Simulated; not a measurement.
# Mn2Pt2La2In2Sc4O2, PBE: a self-consistent calculation at fixed positions

Program: an electronic-structure code (development build), plane waves with its own PAW datasets. The cell is a stack of two films. It was generated, and needn't be a real material.

## Input

Lengths are in Å, energies in eV and positions fractional. Keys for the starting density, mixing and convergence are left out.

```yaml
crystal:
  lattice:
    - [3.982423, -0.016337, 0.061346]
    - [-0.01601, 3.867432, -0.037342]
    - [0.278191, -0.172796, 17.642762]
  atoms:
    - { symbol: Mn, position: [0.79081, 0.55874, 0.155264], spin: 4.5 }
    - { symbol: Pt, position: [0.800667, 0.038065, 0.053819] }
    - { symbol: Pt, position: [0.343952, 0.009391, 0.149706] }
    - { symbol: Mn, position: [0.264534, 0.517724, 0.049212], spin: 4.5 }
    - { symbol: La, position: [0.833898, 0.608935, 0.826357] }
    - { symbol: La, position: [0.356632, 0.102251, 0.682943] }
    - { symbol: In, position: [0.862245, 0.651851, 0.468687] }
    - { symbol: In, position: [0.312002, 0.125988, 0.292061] }
    - { symbol: Sc, position: [0.837201, 0.59688, 0.31258] }
    - { symbol: Sc, position: [0.325562, 0.107144, 0.448376] }
    - { symbol: Sc, position: [0.842924, 0.59393, 0.600857] }
    - { symbol: Sc, position: [0.326666, 0.100098, 0.914301] }
    - { symbol: O, position: [0.348895, 0.580168, 0.76026] }
    - { symbol: O, position: [0.840798, 0.107405, 0.75492] }
kpoints:
  mp_grid: { grid: [5, 5, 1], shift: [0.5, 0.5, 0.0] }
magnetization:
  spin_polarized: true
scf:
  occupations: { method: fermi_dirac }
hamiltonian:
  pseudopotentials: { kind: paw }
  xc: pbe
basis:
  ecutwfc: 420
```

## Result

- Free energy: -66217.3625 eV per cell, -4729.8116 eV per atom (its zero depends on the PAW datasets)
- Energy extrapolated to zero smearing: -66217.1168 eV per cell
- Valence electrons: 170
- k-points at the start of the run: 13
- Spin: collinear
- Total spin moment of the cell: about -2.5 μB

Electrons near each atom are the smooth valence density's integral over a sphere (radii in Å: Mn 1.40, Pt 1.40, La 1.40, In 1.40, Sc 1.40, O 0.95). The spheres may overlap, only waves up to 11 Å⁻¹ are summed, and the values aren't ionic charges. The spin moments are the program's own, from other spheres that don't overlap.

| Atom | Electrons | Spin moment, μB |
|---|---|---|
| Mn 1 | 14.35 | 3.49 |
| Pt 2 | 17.10 | -0.04 |
| Pt 3 | 17.22 | 0.00 |
| Mn 4 | 14.30 | -3.54 |
| La 5 | 8.54 | -0.09 |
| La 6 | 8.50 | -0.12 |
| In 7 | 11.95 | -0.02 |
| In 8 | 11.82 | -0.01 |
| Sc 9 | 9.67 | -0.03 |
| Sc 10 | 9.63 | -0.03 |
| Sc 11 | 9.81 | -0.40 |
| Sc 12 | 9.50 | -0.29 |
| O 13 | 5.72 | -0.02 |
| O 14 | 5.72 | -0.03 |

Long-wave Fourier components of the smooth valence density, as its integral over the cell times exp(-iG·r), in electrons:

| h k l | d, Å | Re | Im |
|---|---|---|---|
| 0 0 1 | 17.634 | 21.1 | -22.3 |
| 0 0 2 | 8.817 | 0.46 | -23.1 |
| 0 0 3 | 5.878 | -8.90 | -31.0 |
| 0 0 4 | 4.409 | -3.09 | -10.1 |
| 1 0 0 | 3.981 | 1.54 | -0.26 |
| 1 0 1 | 3.909 | -9.28 | -5.12 |
| 0 1 0 | 3.867 | 3.43 | 1.57 |
| 1 0 -1 | 3.857 | -4.00 | -8.80 |
| 0 1 -1 | 3.792 | 8.46 | -2.30 |
| 0 1 1 | 3.762 | 9.11 | -10.8 |
| 1 0 2 | 3.671 | 13.7 | 2.68 |
| 1 0 -2 | 3.587 | -0.42 | 0.55 |
| 0 1 -2 | 3.567 | -4.51 | 1.61 |
| 0 0 5 | 3.527 | -16.6 | -7.31 |

This state isn't known to be the ground state.
